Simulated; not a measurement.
# C2, r2SCAN: a self-consistent calculation at fixed positions

Program: an electronic-structure code (development build), plane waves with its own PAW datasets. The cell matches entry 2300702 of the Crystallography Open Database, at 1.045 times its volume per atom.

## Input

Lengths are in Å, energies in eV and positions fractional. Keys for the starting density, mixing and convergence are left out.

```yaml
crystal:
  lattice:
    - [0.0, 1.80947, 1.80947]
    - [1.80947, 0.0, 1.80947]
    - [1.80947, 1.80947, 0.0]
  atoms:
    - { symbol: C, position: [0.0, 0.0, 0.0] }
    - { symbol: C, position: [0.25, 0.25, 0.25] }
kpoints:
  mp_grid: { grid: [8, 8, 8], shift: [0.0, 0.0, 0.0] }
magnetization:
  spin_polarized: false
scf:
  occupations: { method: gaussian, width: 0.0119 }
  lower_state_search: "off"
hamiltonian:
  pseudopotentials: { kind: paw }
  xc: r2scan
basis:
  ecutwfc: 500
```

## Result

- Free energy: -503.0735 eV per cell, -251.5368 eV per atom (its zero depends on the PAW datasets)
- Energy extrapolated to zero smearing: -503.0735 eV per cell
- Valence electrons: 8
- k-points at the start of the run: 29
- Spin: not polarised

Electrons near each atom are the smooth valence density's integral over a sphere (radii in Å: C 1.06). The spheres may overlap, only waves up to 11 Å⁻¹ are summed, and the values aren't ionic charges.

| Atom | Electrons |
|---|---|
| C 1 | 4.59 |
| C 2 | 4.59 |

Long-wave Fourier components of the smooth valence density, as its integral over the cell times exp(-iG·r), in electrons:

| h k l | d, Å | Re | Im |
|---|---|---|---|
| 0 1 0 | 2.089 | 1.40 | -1.40 |
| 1 0 0 | 2.089 | 1.40 | -1.40 |
| 1 1 1 | 2.089 | 1.40 | 1.40 |
| 0 0 1 | 2.089 | 1.40 | -1.40 |
| 0 1 -1 | 1.280 | 0.40 | 0.00 |
| 1 0 -1 | 1.280 | 0.40 | 0.00 |
| 1 1 2 | 1.280 | 0.40 | 0.00 |
| 1 2 1 | 1.280 | 0.40 | 0.00 |
| 1 -1 0 | 1.280 | 0.40 | 0.00 |
| 2 1 1 | 1.280 | 0.40 | 0.00 |
| 0 2 1 | 1.091 | -0.02 | -0.02 |
| 1 1 -1 | 1.091 | -0.02 | 0.02 |
| 1 2 0 | 1.091 | -0.02 | -0.02 |
| 1 2 2 | 1.091 | -0.02 | 0.02 |

This state isn't known to be the ground state.
